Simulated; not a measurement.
# C2H4Cl2F2, ωPBEh: a self-consistent calculation at fixed positions

Program: an electronic-structure code (development build), plane waves with its own PAW datasets. The cell is strained, with displaced atoms. It was generated, and needn't be a real material.

## Input

Lengths are in Å, energies in eV and positions fractional. Keys for the starting density, mixing and convergence are left out.

```yaml
crystal:
  lattice:
    - [6.79346, 0.054535, 0.093504]
    - [0.033423, 4.108956, 0.07438]
    - [-1.508619, 0.072888, 4.809389]
  atoms:
    - { symbol: C, position: [0.202287, 0.839324, 0.360034] }
    - { symbol: C, position: [0.804826, 0.345582, 0.65478] }
    - { symbol: H, position: [0.168641, 0.624765, 0.298307] }
    - { symbol: H, position: [0.836263, 0.098116, 0.707434] }
    - { symbol: H, position: [0.260043, 0.878995, 0.577459] }
    - { symbol: H, position: [0.747143, 0.371006, 0.414171] }
    - { symbol: Cl, position: [0.361567, 0.991447, 0.164021] }
    - { symbol: Cl, position: [0.626402, 0.505622, 0.821127] }
    - { symbol: F, position: [0.017576, 0.026326, 0.251043] }
    - { symbol: F, position: [0.986757, 0.553189, 0.732791] }
kpoints:
  mp_grid: { grid: [2, 3, 2], shift: [0, 0, 0] }
magnetization:
  spin_polarized: false
scf:
  occupations: { method: fermi_dirac }
hamiltonian:
  pseudopotentials: { kind: paw }
  xc: wpbeh
basis:
  ecutwfc: 420
```

## Result

The hybrid ran on the mesh above. Its free energy and density were then corrected to a 3×5×4 mesh, by adding the change that a PBE run showed between the two meshes.

- Free energy: -4344.3006 eV per cell, -434.4301 eV per atom (its zero depends on the PAW datasets)
- Valence electrons: 40
- k-points at the start of the run: 8
- Spin: not polarised

Electrons near each atom are the smooth valence density's integral over a sphere (radii in Å: C 1.06, H 0.66, Cl 1.28, F 0.96). The spheres may overlap, only waves up to 11 Å⁻¹ are summed, and the values aren't ionic charges.

| Atom | Electrons |
|---|---|
| C 1 | 4.76 |
| C 2 | 4.39 |
| H 3 | 1.09 |
| H 4 | 0.93 |
| H 5 | 0.90 |
| H 6 | 0.79 |
| Cl 7 | 6.37 |
| Cl 8 | 6.34 |
| F 9 | 6.82 |
| F 10 | 6.76 |

Long-wave Fourier components of the smooth valence density, as its integral over the cell times exp(-iG·r), in electrons:

| h k l | d, Å | Re | Im |
|---|---|---|---|
| 1 0 0 | 6.508 | 8.14 | -0.56 |
| 0 0 1 | 4.827 | -1.29 | 0.29 |
| 1 0 -1 | 4.551 | 7.73 | 0.04 |
| 0 1 0 | 4.107 | 0.27 | 1.58 |
| 1 1 0 | 3.514 | 6.05 | -9.20 |
| 1 0 1 | 3.435 | -14.9 | -0.34 |
| 1 -1 0 | 3.433 | -5.14 | -10.3 |
| 2 0 0 | 3.254 | 4.50 | -0.14 |
| 0 1 1 | 3.184 | 1.60 | -18.1 |
| 2 0 -1 | 3.149 | 1.36 | -0.41 |
| 0 1 -1 | 3.075 | -0.01 | 17.1 |
| 1 -1 -1 | 3.072 | 2.45 | 5.83 |
| 1 1 -1 | 3.026 | -1.14 | 5.91 |
| 1 1 1 | 2.687 | -3.89 | -7.18 |

This state isn't known to be the ground state.
